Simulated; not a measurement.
# P2K4Be, PBE: a self-consistent calculation at fixed positions

Program: an electronic-structure code (development build), plane waves with its own PAW datasets. The cell is a slab in vacuum. It was generated, and needn't be a real material.

## Input

Lengths are in Å, energies in eV and positions fractional. Keys for the starting density, mixing and convergence are left out.

```yaml
crystal:
  lattice:
    - [8.624879, 0.0, 0.0]
    - [-3.534771, 8.948459, 0.0]
    - [0.0, 0.0, 17.65749035]
  atoms:
    - { symbol: P, position: [0.2428, 0.834406, 0.49519781] }
    - { symbol: P, position: [0.760905, 0.676244, 0.50005809] }
    - { symbol: K, position: [0.130293, 0.125005, 0.50480219] }
    - { symbol: K, position: [0.868384, 0.382896, 0.49770201] }
    - { symbol: K, position: [0.623833, 0.955528, 0.50197908] }
    - { symbol: K, position: [0.387447, 0.559129, 0.50132384] }
    - { symbol: Be, position: [0.005446, 0.750525, 0.49562941] }
kpoints:
  mp_grid: { grid: [3, 2, 1], shift: [0.0, 0.0, 0.0] }
magnetization:
  spin_polarized: false
scf:
  occupations: { method: fermi_dirac }
hamiltonian:
  pseudopotentials: { kind: paw }
  xc: pbe
basis:
  ecutwfc: 420
efield:
  axis: 3
  dipole_correction: true
```

## Result

- Free energy: -7753.9694 eV per cell, -1107.7099 eV per atom (its zero depends on the PAW datasets)
- Energy extrapolated to zero smearing: -7753.8581 eV per cell
- Valence electrons: 48
- k-points at the start of the run: 4
- Spin: not polarised

Electrons near each atom are the smooth valence density's integral over a sphere (radii in Å: P 1.39, K 1.40, Be 1.31). The spheres may overlap, only waves up to 11 Å⁻¹ are summed, and the values aren't ionic charges.

| Atom | Electrons |
|---|---|
| P 1 | 4.40 |
| P 2 | 4.37 |
| K 3 | 7.81 |
| K 4 | 7.81 |
| K 5 | 7.83 |
| K 6 | 7.84 |
| Be 7 | 2.28 |

Long-wave Fourier components of the smooth valence density, as its integral over the cell times exp(-iG·r), in electrons:

| h k l | d, Å | Re | Im |
|---|---|---|---|
| 0 0 1 | 17.657 | -46.8 | 0.10 |
| 0 1 0 | 8.948 | 0.26 | 4.50 |
| 0 0 2 | 8.829 | 43.6 | -0.22 |
| 1 0 0 | 8.022 | 1.38 | 0.40 |
| 0 1 1 | 7.982 | -0.03 | -4.03 |
| 0 1 -1 | 7.982 | -0.46 | -4.44 |
| 1 -1 0 | 7.497 | -0.06 | 6.12 |
| 1 0 1 | 7.303 | -1.21 | -0.46 |
| 1 0 -1 | 7.303 | -1.36 | -0.32 |
| 1 -1 1 | 6.901 | -0.19 | -5.72 |
| 1 -1 -1 | 6.901 | 0.32 | -6.58 |
| 0 1 2 | 6.285 | -0.17 | 3.10 |
| 0 1 -2 | 6.285 | 0.59 | 3.89 |
| 1 0 2 | 5.937 | 0.89 | 0.52 |

This state isn't known to be the ground state.
